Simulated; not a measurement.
# Sr2Zn4, PBE: a self-consistent calculation at fixed positions

Program: an electronic-structure code (development build), plane waves with its own PAW datasets. The cell is strained, with displaced atoms. It was generated, and needn't be a real material.

## Input

Lengths are in Å, energies in eV and positions fractional. Keys for the starting density, mixing and convergence are left out.

```yaml
crystal:
  lattice:
    - [-2.53151, 3.998245, 4.132049]
    - [4.712291, -0.071769, -0.1428]
    - [2.414448, 3.791336, -3.997341]
  atoms:
    - { symbol: Sr, position: [0.293975, 0.099879, 0.206407] }
    - { symbol: Sr, position: [0.707301, 0.929037, 0.827073] }
    - { symbol: Zn, position: [0.23015, 0.326332, 0.64793] }
    - { symbol: Zn, position: [0.900815, 0.390543, 0.208926] }
    - { symbol: Zn, position: [0.77815, 0.671057, 0.390366] }
    - { symbol: Zn, position: [0.133638, 0.672617, 0.774395] }
kpoints:
  mp_grid: { grid: [3, 5, 4], shift: [0.5, 0.5, 0.5] }
magnetization:
  spin_polarized: false
scf:
  occupations: { method: fermi_dirac }
  lower_state_search: "off"
hamiltonian:
  pseudopotentials: { kind: paw }
  xc: pbe
basis:
  ecutwfc: 420
```

## Result

- Free energy: -20365.5292 eV per cell, -3394.2549 eV per atom (its zero depends on the PAW datasets)
- Energy extrapolated to zero smearing: -20365.4687 eV per cell
- Valence electrons: 68
- k-points at the start of the run: 30
- Spin: not polarised

Electrons near each atom are the smooth valence density's integral over a sphere (radii in Å: Sr 1.40, Zn 1.40). The spheres may overlap, only waves up to 11 Å⁻¹ are summed, and the values aren't ionic charges.

| Atom | Electrons |
|---|---|
| Sr 1 | 8.06 |
| Sr 2 | 8.05 |
| Zn 3 | 11.23 |
| Zn 4 | 11.21 |
| Zn 5 | 11.17 |
| Zn 6 | 11.28 |

Long-wave Fourier components of the smooth valence density, as its integral over the cell times exp(-iG·r), in electrons:

| h k l | d, Å | Re | Im |
|---|---|---|---|
| 1 0 0 | 5.663 | 15.0 | -1.81 |
| 0 0 1 | 5.480 | -4.71 | 1.42 |
| 1 -1 -1 | 4.160 | 2.99 | 1.95 |
| 1 -1 0 | 4.079 | -0.28 | -2.00 |
| 1 0 -1 | 3.986 | -15.6 | 1.05 |
| 0 1 1 | 3.976 | -0.35 | 0.78 |
| 0 1 0 | 3.951 | -10.6 | 1.39 |
| 1 0 1 | 3.892 | 15.3 | -1.28 |
| 2 -1 -1 | 2.953 | -13.9 | -2.06 |
| 2 -1 0 | 2.904 | -10.9 | -1.17 |
| 1 -1 -2 | 2.862 | 7.60 | -1.13 |
| 2 0 0 | 2.832 | -21.2 | 0.51 |
| 1 -1 1 | 2.784 | -23.3 | 2.45 |
| 0 1 2 | 2.784 | -16.9 | 5.20 |

This state isn't known to be the ground state.
